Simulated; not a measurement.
# Sb4Zr4Au4, r2SCAN: a self-consistent calculation at fixed positions

Program: an electronic-structure code (development build), plane waves with its own PAW datasets. The cell is a known structure type with other elements put in, then strained and with its atoms displaced. It was generated, and needn't be a real material.

## Input

Lengths are in Å, energies in eV and positions fractional. Keys for the starting density, mixing and convergence are left out.

```yaml
crystal:
  lattice:
    - [6.889019, 0.018483, 0.066586]
    - [0.011634, 4.451472, 0.002004]
    - [0.076905, 0.003678, 7.887284]
  atoms:
    - { symbol: Sb, position: [0.311139, 0.224, 0.091332] }
    - { symbol: Sb, position: [0.275509, 0.755934, 0.603681] }
    - { symbol: Sb, position: [0.757396, 0.226678, 0.371464] }
    - { symbol: Sb, position: [0.738464, 0.74842, 0.917072] }
    - { symbol: Zr, position: [0.477301, 0.184099, 0.720035] }
    - { symbol: Zr, position: [0.949257, 0.736906, 0.162308] }
    - { symbol: Zr, position: [0.010453, 0.287478, 0.807193] }
    - { symbol: Zr, position: [0.521752, 0.704783, 0.299176] }
    - { symbol: Au, position: [0.71357, 0.242384, 0.05069] }
    - { symbol: Au, position: [0.883986, 0.732572, 0.577932] }
    - { symbol: Au, position: [0.146132, 0.184226, 0.433916] }
    - { symbol: Au, position: [0.292199, 0.741296, 0.92407] }
kpoints:
  mp_grid: { grid: [3, 4, 3], shift: [0.0, 0.0, 0.5] }
magnetization:
  spin_polarized: false
scf:
  occupations: { method: fermi_dirac }
  lower_state_search: "off"
hamiltonian:
  pseudopotentials: { kind: paw }
  xc: r2scan
basis:
  ecutwfc: 500
```

## Result

- Free energy: -95430.6959 eV per cell, -7952.5580 eV per atom (its zero depends on the PAW datasets)
- Energy extrapolated to zero smearing: -95430.5787 eV per cell
- Valence electrons: 184
- k-points at the start of the run: 19
- Spin: not polarised

Electrons near each atom are the smooth valence density's integral over a sphere (radii in Å: Sb 1.40, Zr 1.40, Au 1.40). The spheres may overlap, only waves up to 11 Å⁻¹ are summed, and the values aren't ionic charges.

| Atom | Electrons |
|---|---|
| Sb 1 | 13.37 |
| Sb 2 | 13.59 |
| Sb 3 | 13.43 |
| Sb 4 | 13.72 |
| Zr 5 | 10.12 |
| Zr 6 | 10.24 |
| Zr 7 | 10.02 |
| Zr 8 | 10.06 |
| Au 9 | 18.46 |
| Au 10 | 18.00 |
| Au 11 | 18.02 |
| Au 12 | 18.26 |

Long-wave Fourier components of the smooth valence density, as its integral over the cell times exp(-iG·r), in electrons:

| h k l | d, Å | Re | Im |
|---|---|---|---|
| 0 0 1 | 7.886 | 7.81 | 2.76 |
| 1 0 0 | 6.888 | 7.13 | 1.55 |
| 1 0 1 | 5.238 | -6.39 | 8.94 |
| 1 0 -1 | 5.139 | -28.9 | 4.47 |
| 0 1 0 | 4.451 | 6.52 | 2.12 |
| 0 0 2 | 3.943 | 26.7 | 1.52 |
| 0 1 1 | 3.878 | -25.3 | -3.22 |
| 0 1 -1 | 3.875 | 15.8 | -0.18 |
| 1 1 0 | 3.748 | 1.68 | -2.86 |
| 1 -1 0 | 3.730 | -4.87 | -7.98 |
| 1 0 2 | 3.451 | 6.04 | -2.90 |
| 2 0 0 | 3.444 | -35.8 | 14.0 |
| 1 1 1 | 3.400 | 1.20 | 2.50 |
| 1 0 -2 | 3.394 | 9.83 | -0.19 |

This state isn't known to be the ground state.
